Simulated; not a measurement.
# DySe2Rb, r2SCAN: a self-consistent calculation at fixed positions

Program: an electronic-structure code (development build), plane waves with its own PAW datasets. The cell is a known structure type with other elements put in, at an estimated volume. It was generated, and needn't be a real material.

## Input

Lengths are in Å, energies in eV and positions fractional. Keys for the starting density, mixing and convergence are left out.

```yaml
crystal:
  lattice:
    - [2.070681, 3.586521, 0.0]
    - [-2.070681, 3.586521, 0.0]
    - [0.0, -2.391014, 7.7812]
  atoms:
    - { symbol: Dy, position: [0.5, 0.5, 0.5] }
    - { symbol: Se, position: [0.2312, 0.2312, 0.6936] }
    - { symbol: Se, position: [0.7688, 0.7688, 0.3064] }
    - { symbol: Rb, position: [0.0, 0.0, 0.0] }
kpoints:
  mp_grid: { grid: [5, 5, 3], shift: [0.5, 0.5, 0.5] }
magnetization:
  spin_polarized: false
scf:
  occupations: { method: fermi_dirac }
  lower_state_search: standard
hamiltonian:
  pseudopotentials: { kind: paw }
  xc: r2scan
basis:
  ecutwfc: 500
```

## Result

- Free energy: -24855.3245 eV per cell, -6213.8311 eV per atom (its zero depends on the PAW datasets)
- Energy extrapolated to zero smearing: -24855.1989 eV per cell
- Valence electrons: 61
- k-points at the start of the run: 24
- Spin: not polarised

Electrons near each atom are the smooth valence density's integral over a sphere (radii in Å: Dy 1.40, Se 1.40, Rb 1.40). The spheres may overlap, only waves up to 11 Å⁻¹ are summed, and the values aren't ionic charges.

| Atom | Electrons |
|---|---|
| Dy 1 | 17.80 |
| Se 2 | 15.18 |
| Se 3 | 15.18 |
| Rb 4 | 7.50 |

Long-wave Fourier components of the smooth valence density, as its integral over the cell times exp(-iG·r), in electrons:

| h k l | d, Å | Re | Im |
|---|---|---|---|
| 0 0 1 | 7.781 | -21.0 | 0.00 |
| 0 0 2 | 3.891 | 0.82 | 0.00 |
| 0 1 0 | 3.545 | -6.04 | 0.00 |
| 1 0 0 | 3.545 | -6.04 | 0.00 |
| 1 1 -1 | 3.545 | -6.02 | 0.00 |
| 0 1 -1 | 3.428 | -4.56 | 0.00 |
| 1 0 -1 | 3.428 | -4.56 | 0.00 |
| 1 1 0 | 3.428 | -4.55 | 0.00 |
| 0 1 1 | 3.056 | 36.8 | 0.00 |
| 1 0 1 | 3.056 | 36.8 | 0.00 |
| 1 1 -2 | 3.056 | 36.8 | 0.00 |
| 0 1 -2 | 2.844 | 3.53 | 0.00 |
| 1 0 -2 | 2.844 | 3.53 | 0.00 |
| 1 1 1 | 2.844 | 3.53 | 0.00 |

This state isn't known to be the ground state.
